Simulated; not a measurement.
# Mg2In4S8, PBE: a self-consistent calculation at fixed positions

Program: an electronic-structure code (development build), plane waves with its own PAW datasets. The cell is strained, with displaced atoms. It was generated, and needn't be a real material.

## Input

Lengths are in Å, energies in eV and positions fractional. Keys for the starting density, mixing and convergence are left out.

```yaml
crystal:
  lattice:
    - [-0.009787, 5.192253, 5.150935]
    - [5.22042, 0.001445, 5.139703]
    - [5.257214, 5.217814, -0.035348]
  atoms:
    - { symbol: Mg, position: [0.028691, 0.986032, 0.024005] }
    - { symbol: Mg, position: [0.230863, 0.243111, 0.280624] }
    - { symbol: In, position: [0.599298, 0.633304, 0.643379] }
    - { symbol: In, position: [0.069651, 0.616334, 0.6407] }
    - { symbol: In, position: [0.599931, 0.627185, 0.142003] }
    - { symbol: In, position: [0.615812, 0.135506, 0.643942] }
    - { symbol: S, position: [0.433249, 0.320496, 0.39462] }
    - { symbol: S, position: [0.391196, 0.895718, 0.833505] }
    - { symbol: S, position: [0.391285, 0.397075, 0.827899] }
    - { symbol: S, position: [0.825009, 0.413593, 0.879277] }
    - { symbol: S, position: [0.871992, 0.337703, 0.404026] }
    - { symbol: S, position: [0.851278, 0.871198, 0.858632] }
    - { symbol: S, position: [0.380925, 0.84673, 0.393136] }
    - { symbol: S, position: [0.881438, 0.885775, 0.353216] }
kpoints:
  mp_grid: { grid: [3, 3, 3], shift: [0.0, 0.0, 0.5] }
magnetization:
  spin_polarized: false
scf:
  occupations: { method: gaussian, width: 0.0142 }
  lower_state_search: "off"
hamiltonian:
  pseudopotentials: { kind: paw }
  xc: pbe
basis:
  ecutwfc: 420
```

## Result

- Free energy: -33461.5009 eV per cell, -2390.1072 eV per atom (its zero depends on the PAW datasets)
- Energy extrapolated to zero smearing: -33461.5009 eV per cell
- Valence electrons: 120
- k-points at the start of the run: 14
- Spin: not polarised

Electrons near each atom are the smooth valence density's integral over a sphere (radii in Å: Mg 1.40, In 1.40, S 1.32). The spheres may overlap, only waves up to 11 Å⁻¹ are summed, and the values aren't ionic charges.

| Atom | Electrons |
|---|---|
| Mg 1 | 9.54 |
| Mg 2 | 9.29 |
| In 3 | 11.76 |
| In 4 | 11.56 |
| In 5 | 11.53 |
| In 6 | 11.99 |
| S 7 | 5.55 |
| S 8 | 5.61 |
| S 9 | 5.58 |
| S 10 | 5.58 |
| S 11 | 5.54 |
| S 12 | 5.50 |
| S 13 | 5.48 |
| S 14 | 5.56 |

Long-wave Fourier components of the smooth valence density, as its integral over the cell times exp(-iG·r), in electrons:

| h k l | d, Å | Re | Im |
|---|---|---|---|
| 0 0 1 | 6.046 | -10.1 | 10.1 |
| 1 0 0 | 6.006 | -9.81 | 8.90 |
| 1 1 1 | 5.991 | -6.20 | -11.7 |
| 0 1 0 | 5.989 | -5.71 | 6.74 |
| 0 1 1 | 5.244 | -1.26 | 0.71 |
| 1 0 1 | 5.204 | -1.98 | -3.23 |
| 1 1 0 | 5.163 | 0.72 | -2.69 |
| 1 1 2 | 3.703 | 14.7 | -5.21 |
| 1 0 -1 | 3.695 | 15.8 | 3.45 |
| 1 -1 0 | 3.684 | 14.9 | -3.84 |
| 0 1 -1 | 3.674 | 14.5 | 7.72 |
| 1 2 1 | 3.663 | 15.1 | 2.93 |
| 2 1 1 | 3.657 | 16.8 | -6.83 |
| 0 1 2 | 3.169 | 20.9 | 13.0 |

This state isn't known to be the ground state.
